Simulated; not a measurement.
# Zr2O8Ge2, a composed functional: a self-consistent calculation at fixed positions

Program: an electronic-structure code (development build), plane waves with its own PAW datasets. The cell is strained, with displaced atoms. It was generated, and needn't be a real material.

## Input

Lengths are in Å, energies in eV and positions fractional. Keys for the starting density, mixing and convergence are left out.

```yaml
crystal:
  lattice:
    - [0.041903, 4.747679, -0.008372]
    - [4.739755, 0.041903, 0.016119]
    - [2.373355, 2.403866, -5.163809]
  atoms:
    - { symbol: Zr, position: [0.492882, 0.481783, 0.993956] }
    - { symbol: Zr, position: [0.241924, 0.750015, 0.527923] }
    - { symbol: O, position: [0.261779, 0.329308, 0.841978] }
    - { symbol: O, position: [0.076491, 0.126762, 0.339459] }
    - { symbol: O, position: [0.904071, 0.753343, 0.849219] }
    - { symbol: O, position: [0.595824, 0.47293, 0.302101] }
    - { symbol: O, position: [0.456152, 0.923972, 0.665321] }
    - { symbol: O, position: [0.617722, 0.090119, 0.170261] }
    - { symbol: O, position: [0.824662, 0.441617, 0.709141] }
    - { symbol: O, position: [0.159131, 0.726714, 0.170582] }
    - { symbol: Ge, position: [0.032414, 0.986552, 0.964802] }
    - { symbol: Ge, position: [0.761947, 0.25162, 0.484665] }
kpoints:
  mp_grid: { grid: [4, 4, 4], shift: [0.5, 0.0, 0.5] }
magnetization:
  spin_polarized: false
scf:
  occupations: { method: fermi_dirac }
  lower_state_search: "off"
hamiltonian:
  pseudopotentials: { kind: paw }
  xc:
    exchange: { pbe: { weight: 1.0, kappa: 0.454, mu: 0.1129 } }
    correlation: pbe
basis:
  ecutwfc: 420
```

## Result

- Free energy: -21171.6685 eV per cell, -1764.3057 eV per atom (its zero depends on the PAW datasets)
- Energy extrapolated to zero smearing: -21171.6685 eV per cell
- Valence electrons: 100
- k-points at the start of the run: 32
- Spin: not polarised

Electrons near each atom are the smooth valence density's integral over a sphere (radii in Å: Zr 1.40, O 0.95, Ge 1.40). The spheres may overlap, only waves up to 11 Å⁻¹ are summed, and the values aren't ionic charges.

| Atom | Electrons |
|---|---|
| Zr 1 | 11.00 |
| Zr 2 | 10.69 |
| O 3 | 5.92 |
| O 4 | 5.91 |
| O 5 | 5.91 |
| O 6 | 5.87 |
| O 7 | 5.88 |
| O 8 | 5.77 |
| O 9 | 5.83 |
| O 10 | 5.84 |
| Ge 11 | 14.98 |
| Ge 12 | 15.12 |

Long-wave Fourier components of the smooth valence density, as the integral over the cell of the density times exp(-iG·r), in electrons:

| h k l | d, Å | Re | Im |
|---|---|---|---|
| 0 0 1 | 5.168 | 2.57 | 2.82 |
| 1 0 1 | 4.320 | 5.70 | -3.06 |
| 0 1 0 | 4.319 | 2.48 | -4.17 |
| 1 0 0 | 4.308 | 4.60 | 1.16 |
| 0 1 1 | 4.297 | -3.24 | 4.34 |
| 1 1 1 | 3.384 | 0.06 | 0.14 |
| 1 -1 0 | 3.325 | -2.58 | -10.2 |
| 1 1 0 | 2.834 | 26.9 | -0.90 |
| 1 1 2 | 2.828 | 28.2 | 5.21 |
| 1 -1 1 | 2.805 | 29.3 | -2.74 |
| 0 1 -1 | 2.796 | 6.86 | 8.14 |
| 1 0 2 | 2.793 | 3.89 | 10.6 |
| 1 -1 -1 | 2.787 | 26.2 | -5.67 |
| 1 0 -1 | 2.783 | 3.34 | -10.7 |

This state isn't known to be the ground state.
